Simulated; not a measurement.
# Sn2LiRu, PBE: a self-consistent calculation at fixed positions

Program: an electronic-structure code (development build), plane waves with its own PAW datasets. The cell is a known structure type with other elements put in, then strained and with its atoms displaced. It was generated, and needn't be a real material.

## Input

Lengths are in Å, energies in eV and positions fractional. Keys for the starting density, mixing and convergence are left out.

```yaml
crystal:
  lattice:
    - [0.010516, 3.226797, 3.208986]
    - [3.185496, -0.023066, 3.242567]
    - [3.115744, 3.190625, 0.046687]
  atoms:
    - { symbol: Sn, position: [0.225156, 0.270077, 0.250192] }
    - { symbol: Sn, position: [0.71057, 0.754124, 0.772873] }
    - { symbol: Li, position: [0.976266, 0.9555, 0.027275] }
    - { symbol: Ru, position: [0.50878, 0.522697, 0.452374] }
kpoints:
  mp_grid: { grid: [5, 5, 5], shift: [0.0, 0.0, 0.0] }
magnetization:
  spin_polarized: false
scf:
  occupations: { method: fermi_dirac }
  lower_state_search: "off"
hamiltonian:
  pseudopotentials: { kind: paw }
  xc: pbe
basis:
  ecutwfc: 420
```

## Result

- Free energy: -18131.9530 eV per cell, -4532.9882 eV per atom (its zero depends on the PAW datasets)
- Energy extrapolated to zero smearing: -18131.9219 eV per cell
- Valence electrons: 47
- k-points at the start of the run: 63
- Spin: not polarised

Electrons near each atom are the smooth valence density's integral over a sphere (radii in Å: Sn 1.40, Li 1.40, Ru 1.40). The spheres may overlap, only waves up to 11 Å⁻¹ are summed, and the values aren't ionic charges.

| Atom | Electrons |
|---|---|
| Sn 1 | 12.45 |
| Sn 2 | 12.50 |
| Li 3 | 3.08 |
| Ru 4 | 15.39 |

Long-wave Fourier components of the smooth valence density, as its integral over the cell times exp(-iG·r), in electrons:

| h k l | d, Å | Re | Im |
|---|---|---|---|
| 0 1 0 | 3.731 | -10.4 | 2.34 |
| 1 1 1 | 3.695 | -8.92 | -0.59 |
| 1 0 0 | 3.678 | -10.2 | 0.80 |
| 0 0 1 | 3.623 | -7.43 | -3.86 |
| 1 0 1 | 3.220 | -5.15 | 0.22 |
| 1 1 0 | 3.202 | -5.16 | -3.37 |
| 0 1 1 | 3.144 | -4.87 | 4.33 |
| 2 1 1 | 2.275 | 20.3 | 4.04 |
| 1 2 1 | 2.272 | 20.5 | 0.25 |
| 1 -1 0 | 2.271 | 20.3 | 3.76 |
| 0 1 -1 | 2.265 | 19.8 | -2.33 |
| 1 1 2 | 2.229 | 19.7 | 2.56 |
| 1 0 -1 | 2.215 | 19.1 | 1.34 |
| 1 -1 1 | 1.949 | -2.93 | -2.35 |

This state isn't known to be the ground state.
